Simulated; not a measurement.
# B2Sb2H2, a composed functional: a self-consistent calculation at fixed positions

Program: an electronic-structure code (development build), plane waves with its own PAW datasets. The cell is a known structure type with other elements put in, then strained and with its atoms displaced. It was generated, and needn't be a real material.

## Input

Lengths are in Å, energies in eV and positions fractional. Keys for the starting density, mixing and convergence are left out.

```yaml
crystal:
  lattice:
    - [3.797866, -0.058519, 0.02489]
    - [-0.058519, 3.794954, -0.000533]
    - [0.040586, -0.000869, 6.131176]
  atoms:
    - { symbol: B, position: [0.336489, 0.231494, 0.653065] }
    - { symbol: B, position: [0.762513, 0.713241, 0.322563] }
    - { symbol: Sb, position: [0.238719, 0.283667, 0.215734] }
    - { symbol: Sb, position: [0.821447, 0.759309, 0.81161] }
    - { symbol: H, position: [0.83418, 0.334966, 0.005657] }
    - { symbol: H, position: [0.302799, 0.767577, 0.002236] }
kpoints:
  mp_grid: { grid: [5, 5, 3], shift: [0.5, 0.0, 0.5] }
magnetization:
  spin_polarized: false
scf:
  occupations: { method: fermi_dirac }
  lower_state_search: "off"
hamiltonian:
  pseudopotentials: { kind: paw }
  xc: { exchange: r2scan, correlation: pbesol }
basis:
  ecutwfc: 500
```

## Result

- Free energy: -13354.1651 eV per cell, -2225.6942 eV per atom (its zero depends on the PAW datasets)
- Energy extrapolated to zero smearing: -13354.1189 eV per cell
- Valence electrons: 38
- k-points at the start of the run: 38
- Spin: not polarised

Electrons near each atom are the smooth valence density's integral over a sphere (radii in Å: B 1.15, Sb 1.40, H 0.66). The spheres may overlap, only waves up to 11 Å⁻¹ are summed, and the values aren't ionic charges.

| Atom | Electrons |
|---|---|
| B 1 | 2.12 |
| B 2 | 2.17 |
| Sb 3 | 12.96 |
| Sb 4 | 12.92 |
| H 5 | 0.63 |
| H 6 | 0.60 |

Long-wave Fourier components of the smooth valence density, as its integral over the cell times exp(-iG·r), in electrons:

| h k l | d, Å | Re | Im |
|---|---|---|---|
| 0 0 1 | 6.131 | 6.90 | -0.90 |
| 1 0 0 | 3.796 | 4.64 | -0.85 |
| 0 1 0 | 3.794 | -2.06 | 0.27 |
| 1 0 1 | 3.247 | -12.5 | 3.61 |
| 0 1 1 | 3.226 | -15.6 | 4.74 |
| 0 1 -1 | 3.226 | 14.7 | -1.02 |
| 1 0 -1 | 3.209 | 16.7 | -1.20 |
| 0 0 2 | 3.065 | -14.5 | 2.31 |
| 1 -1 0 | 2.726 | 15.7 | -1.62 |
| 1 1 0 | 2.643 | -15.6 | 4.34 |
| 1 -1 1 | 2.499 | 7.18 | -0.92 |
| 1 -1 -1 | 2.482 | -2.48 | 0.59 |
| 1 1 1 | 2.435 | -5.14 | 1.96 |
| 1 1 -1 | 2.419 | 0.13 | -0.55 |

This state isn't known to be the ground state.
